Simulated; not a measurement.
# Cl8Tl2VHg2, PBEsol: a self-consistent calculation at fixed positions

Program: an electronic-structure code (development build), plane waves with its own PAW datasets. The cell is a known structure type with other elements put in, at an estimated volume. It was generated, and needn't be a real material.

## Input

Lengths are in Å, energies in eV and positions fractional. Keys for the starting density, mixing and convergence are left out.

```yaml
crystal:
  lattice:
    - [5.6847882, 3.36742846, 0.0]
    - [5.6847882, -3.36742846, 0.0]
    - [3.22967813, 0.0, -9.21219963]
  atoms:
    - { symbol: Cl, position: [0.9177, 0.9177, 0.695] }
    - { symbol: Cl, position: [0.0823, 0.0823, 0.305] }
    - { symbol: Tl, position: [0.3982, 0.3982, 0.8356] }
    - { symbol: Tl, position: [0.6018, 0.6018, 0.1644] }
    - { symbol: V, position: [0.0, 0.0, 0.0] }
    - { symbol: Cl, position: [0.3494, 0.3494, 0.494] }
    - { symbol: Cl, position: [0.6506, 0.6506, 0.506] }
    - { symbol: Hg, position: [0.134, 0.134, 0.5993] }
    - { symbol: Hg, position: [0.866, 0.866, 0.4007] }
    - { symbol: Cl, position: [0.8965, 0.3759, 0.8711] }
    - { symbol: Cl, position: [0.6241, 0.1035, 0.1289] }
    - { symbol: Cl, position: [0.1035, 0.6241, 0.1289] }
    - { symbol: Cl, position: [0.3759, 0.8965, 0.8711] }
kpoints:
  mp_grid: { grid: [3, 3, 2], shift: [0.5, 0.5, 0.0] }
magnetization:
  spin_polarized: false
scf:
  occupations: { method: fermi_dirac, width: 0.1188 }
  lower_state_search: "off"
hamiltonian:
  pseudopotentials: { kind: paw }
  xc: pbesol
basis:
  ecutwfc: 420
```

## Result

- Free energy: -61308.0567 eV per cell, -4716.0044 eV per atom (its zero depends on the PAW datasets)
- Energy extrapolated to zero smearing: -61307.7646 eV per cell
- Valence electrons: 135
- k-points at the start of the run: 8
- Spin: not polarised

Electrons near each atom are the smooth valence density's integral over a sphere (radii in Å: Cl 1.28, Tl 1.40, V 1.40, Hg 1.40). The spheres may overlap, only waves up to 11 Å⁻¹ are summed, and the values aren't ionic charges.

| Atom | Electrons |
|---|---|
| Cl 1 | 6.19 |
| Cl 2 | 6.19 |
| Tl 3 | 11.10 |
| Tl 4 | 11.10 |
| V 5 | 12.20 |
| Cl 6 | 6.19 |
| Cl 7 | 6.19 |
| Hg 8 | 18.58 |
| Hg 9 | 18.58 |
| Cl 10 | 6.22 |
| Cl 11 | 6.22 |
| Cl 12 | 6.22 |
| Cl 13 | 6.22 |

Long-wave Fourier components of the smooth valence density, as its integral over the cell times exp(-iG·r), in electrons:

| h k l | d, Å | Re | Im |
|---|---|---|---|
| 0 0 1 | 9.212 | -5.56 | 0.00 |
| 0 1 0 | 5.704 | 21.4 | 0.00 |
| 1 0 0 | 5.704 | 21.4 | 0.00 |
| 1 1 1 | 5.493 | 26.9 | 0.00 |
| 1 1 0 | 5.365 | 12.1 | 0.00 |
| 0 1 1 | 5.284 | 8.60 | 0.00 |
| 1 0 1 | 5.284 | 8.60 | 0.00 |
| 0 0 2 | 4.606 | 12.8 | 0.00 |
| 0 1 -1 | 4.508 | -30.2 | 0.00 |
| 1 0 -1 | 4.508 | -30.2 | 0.00 |
| 1 1 2 | 4.260 | -20.5 | 0.00 |
| 1 1 -1 | 4.085 | 5.47 | 0.00 |
| 0 1 2 | 3.938 | 3.45 | 0.00 |
| 1 0 2 | 3.938 | 3.45 | 0.00 |

This state isn't known to be the ground state.
